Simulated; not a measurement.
# PdRb2Br6, r2SCAN with spin-orbit coupling: a self-consistent calculation at fixed positions

Program: an electronic-structure code (development build), plane waves with its own PAW datasets. The cell is strained, with displaced atoms. It was generated, and needn't be a real material.

## Input

Lengths are in Å, energies in eV and positions fractional. Keys for the starting density, mixing and convergence are left out.

```yaml
crystal:
  lattice:
    - [-0.077862, 5.05589, 4.903155]
    - [4.935327, -0.022574, 4.847867]
    - [4.886102, 4.951377, 0.026651]
  atoms:
    - { symbol: Pd, position: [0.019707, 0.989796, 0.975711] }
    - { symbol: Rb, position: [0.260043, 0.223861, 0.269155] }
    - { symbol: Rb, position: [0.750404, 0.771115, 0.738032] }
    - { symbol: Br, position: [0.754577, 0.239239, 0.239341] }
    - { symbol: Br, position: [0.253394, 0.738194, 0.263637] }
    - { symbol: Br, position: [0.273734, 0.730658, 0.743128] }
    - { symbol: Br, position: [0.738213, 0.260648, 0.755578] }
    - { symbol: Br, position: [0.263883, 0.254137, 0.71153] }
    - { symbol: Br, position: [0.727524, 0.766815, 0.252912] }
kpoints:
  mp_grid: { grid: [3, 3, 3], shift: [0.5, 0.5, 0.0] }
magnetization:
  noncollinear: true
  spin_orbit: true
scf:
  occupations: { method: fermi_dirac, width: 0.0172 }
hamiltonian:
  pseudopotentials: { kind: paw_fr }
  xc: r2scan
basis:
  ecutwfc: 500
```

## Result

- Free energy: -30272.2792 eV per cell, -3363.5866 eV per atom (its zero depends on the PAW datasets)
- Energy extrapolated to zero smearing: -30272.2791 eV per cell
- Valence electrons: 78
- k-points at the start of the run: 14
- Spin: spinor wavefunctions, with every site's spin moment under 0.01 μB

Electrons near each atom are the smooth valence density's integral over a sphere (radii in Å: Pd 1.40, Rb 1.40, Br 1.40). The spheres may overlap, only waves up to 11 Å⁻¹ are summed, and the values aren't ionic charges.

| Atom | Electrons |
|---|---|
| Pd 1 | 17.27 |
| Rb 2 | 7.48 |
| Rb 3 | 7.47 |
| Br 4 | 6.08 |
| Br 5 | 6.06 |
| Br 6 | 6.13 |
| Br 7 | 6.07 |
| Br 8 | 6.11 |
| Br 9 | 6.09 |

Long-wave Fourier components of the smooth valence density, as its integral over the cell times exp(-iG·r), in electrons:

| h k l | d, Å | Re | Im |
|---|---|---|---|
| 1 0 0 | 5.796 | 12.7 | -1.89 |
| 0 1 0 | 5.710 | 17.1 | 0.96 |
| 1 1 1 | 5.677 | 16.4 | 1.52 |
| 0 0 1 | 5.637 | 12.5 | 2.22 |
| 1 0 1 | 5.013 | 12.2 | 2.56 |
| 0 1 1 | 4.948 | 11.7 | 1.69 |
| 1 1 0 | 4.862 | 12.1 | 0.06 |
| 1 -1 0 | 3.567 | 15.0 | -1.05 |
| 2 1 1 | 3.519 | 15.2 | -2.05 |
| 1 1 2 | 3.478 | 14.6 | 3.62 |
| 1 0 -1 | 3.478 | 14.9 | -1.34 |
| 0 1 -1 | 3.462 | 14.9 | 0.33 |
| 1 2 1 | 3.458 | 14.9 | 0.41 |
| 2 0 1 | 3.048 | 12.4 | -1.26 |

This state isn't known to be the ground state.
